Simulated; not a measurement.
# O8Na4Be2, a composed functional: a self-consistent calculation at fixed positions

Program: an electronic-structure code (development build), plane waves with its own PAW datasets. The cell is a slab in vacuum. It was generated, and needn't be a real material.

## Input

Lengths are in Å, energies in eV and positions fractional. Keys for the starting density, mixing and convergence are left out.

```yaml
crystal:
  lattice:
    - [6.00643, 0.0, 0.0]
    - [2.617083, 6.228633, 0.0]
    - [0.0, 0.0, 20.85692619]
  atoms:
    - { symbol: O, position: [0.139218, 0.665314, 0.41037506] }
    - { symbol: O, position: [0.41634, 0.556021, 0.59246152] }
    - { symbol: Na, position: [0.79267, 0.867555, 0.50334617] }
    - { symbol: Na, position: [0.741517, 0.352855, 0.49616107] }
    - { symbol: O, position: [0.099796, 0.01382, 0.47215849] }
    - { symbol: O, position: [0.663021, 0.07958, 0.40753848] }
    - { symbol: O, position: [0.437017, 0.208933, 0.53110657] }
    - { symbol: O, position: [0.870535, 0.112529, 0.58933296] }
    - { symbol: O, position: [0.515672, 0.69588, 0.46496911] }
    - { symbol: O, position: [0.01315, 0.514283, 0.53744021] }
    - { symbol: Be, position: [0.264301, 0.815906, 0.4303615] }
    - { symbol: Be, position: [0.277982, 0.3851, 0.57090132] }
    - { symbol: Na, position: [0.319922, 0.933789, 0.57259322] }
    - { symbol: Na, position: [0.239446, 0.291578, 0.42341451] }
kpoints:
  mp_grid: { grid: [3, 3, 1], shift: [0.0, 0.0, 0.0] }
magnetization:
  spin_polarized: false
scf:
  occupations: { method: fermi_dirac }
  lower_state_search: "off"
hamiltonian:
  pseudopotentials: { kind: paw }
  xc: { exchange: { pbe: 0.69, b88: 0.31 }, correlation: lyp }
efield:
  axis: 3
  dipole_correction: true
  amplitude: 0.019
basis:
  ecutwfc: 420
```

## Result

- Free energy: -10674.5470 eV per cell, -762.4676 eV per atom (its zero depends on the PAW datasets)
- Energy extrapolated to zero smearing: -10674.0892 eV per cell
- Valence electrons: 88
- k-points at the start of the run: 5
- Spin: not polarised

Electrons near each atom are the smooth valence density's integral over a sphere (radii in Å: O 0.95, Na 1.40, Be 1.31). The spheres may overlap, only waves up to 11 Å⁻¹ are summed, and the values aren't ionic charges.

| Atom | Electrons |
|---|---|
| O 1 | 5.44 |
| O 2 | 5.34 |
| Na 3 | 8.32 |
| Na 4 | 8.33 |
| O 5 | 5.48 |
| O 6 | 5.21 |
| O 7 | 5.55 |
| O 8 | 5.20 |
| O 9 | 5.46 |
| O 10 | 5.43 |
| Be 11 | 4.35 |
| Be 12 | 4.03 |
| Na 13 | 8.27 |
| Na 14 | 8.25 |

Long-wave Fourier components of the smooth valence density, as its integral over the cell times exp(-iG·r), in electrons:

| h k l | d, Å | Re | Im |
|---|---|---|---|
| 0 0 1 | 20.857 | -80.7 | -0.02 |
| 0 0 2 | 10.428 | 61.1 | -0.07 |
| 0 0 3 | 6.952 | -35.4 | 0.32 |
| 0 1 0 | 6.229 | 5.92 | -4.21 |
| 0 1 1 | 5.968 | -5.73 | 4.12 |
| 0 1 -1 | 5.968 | -5.05 | 3.50 |
| 1 0 0 | 5.537 | -2.39 | -5.30 |
| 1 0 1 | 5.352 | 1.25 | 1.78 |
| 1 0 -1 | 5.352 | 2.62 | 5.57 |
| 0 1 2 | 5.347 | 4.45 | -3.42 |
| 0 1 -2 | 5.347 | 3.41 | -2.00 |
| 1 1 0 | 5.276 | 4.26 | 5.16 |
| 0 0 4 | 5.214 | 11.2 | -0.69 |
| 1 1 1 | 5.115 | 2.28 | 0.96 |

This state isn't known to be the ground state.
